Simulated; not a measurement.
# Sn2Fe2S6, revPBE: a self-consistent calculation at fixed positions

Program: an electronic-structure code (development build), plane waves with its own PAW datasets. The cell is a known structure type with other elements put in, then strained and with its atoms displaced. It was generated, and needn't be a real material.

## Input

Lengths are in Å, energies in eV and positions fractional. Keys for the starting density, mixing and convergence are left out.

```yaml
crystal:
  lattice:
    - [6.108507, -0.036071, 0.037602]
    - [3.085498, -5.29658, -0.006173]
    - [2.020427, -0.043605, -6.68704]
  atoms:
    - { symbol: Sn, position: [0.066391, 0.011834, 0.818746] }
    - { symbol: Sn, position: [0.002887, 0.940136, 0.174209] }
    - { symbol: Fe, position: [0.305046, 0.335037, 0.998013] }
    - { symbol: Fe, position: [0.67829, 0.635313, 0.024038] }
    - { symbol: S, position: [0.785576, 0.013107, 0.754228] }
    - { symbol: S, position: [0.253801, 0.000697, 0.237069] }
    - { symbol: S, position: [0.429618, 0.665912, 0.741945] }
    - { symbol: S, position: [0.912066, 0.643456, 0.243146] }
    - { symbol: S, position: [0.567389, 0.34125, 0.242871] }
    - { symbol: S, position: [0.052429, 0.337373, 0.789758] }
kpoints:
  mp_grid: { grid: [4, 4, 3], shift: [0.0, 0.0, 0.0] }
magnetization:
  spin_polarized: false
scf:
  occupations: { method: fermi_dirac, width: 0.0331 }
  lower_state_search: "off"
hamiltonian:
  pseudopotentials: { kind: paw }
  xc: revpbe
basis:
  ecutwfc: 420
```

## Result

- Free energy: -26443.2334 eV per cell, -2644.3233 eV per atom (its zero depends on the PAW datasets)
- Energy extrapolated to zero smearing: -26443.2149 eV per cell
- Valence electrons: 96
- k-points at the start of the run: 26
- Spin: not polarised

Electrons near each atom are the smooth valence density's integral over a sphere (radii in Å: Sn 1.40, Fe 1.40, S 1.32). The spheres may overlap, only waves up to 11 Å⁻¹ are summed, and the values aren't ionic charges.

| Atom | Electrons |
|---|---|
| Sn 1 | 13.99 |
| Sn 2 | 13.35 |
| Fe 3 | 15.24 |
| Fe 4 | 15.34 |
| S 5 | 5.91 |
| S 6 | 5.85 |
| S 7 | 5.42 |
| S 8 | 5.54 |
| S 9 | 5.22 |
| S 10 | 5.89 |

Long-wave Fourier components of the smooth valence density, as its integral over the cell times exp(-iG·r), in electrons:

| h k l | d, Å | Re | Im |
|---|---|---|---|
| 0 0 1 | 6.699 | 42.1 | -1.85 |
| 0 1 0 | 5.278 | 4.36 | 1.13 |
| 1 1 0 | 5.141 | 7.06 | -5.08 |
| 1 0 0 | 5.104 | 11.3 | -4.51 |
| 1 1 1 | 4.693 | 0.05 | -0.40 |
| 1 0 1 | 4.637 | 4.28 | -1.30 |
| 0 1 1 | 4.165 | -1.29 | 1.47 |
| 0 1 -1 | 4.127 | -12.3 | -3.89 |
| 1 1 -1 | 3.656 | -11.3 | -4.81 |
| 1 0 -1 | 3.655 | -4.69 | -3.96 |
| 0 0 2 | 3.350 | -5.31 | -3.57 |
| 1 1 2 | 3.202 | -19.8 | -0.43 |
| 1 0 2 | 3.175 | -13.1 | 2.84 |
| 1 2 0 | 3.028 | 36.8 | 6.40 |

This state isn't known to be the ground state.
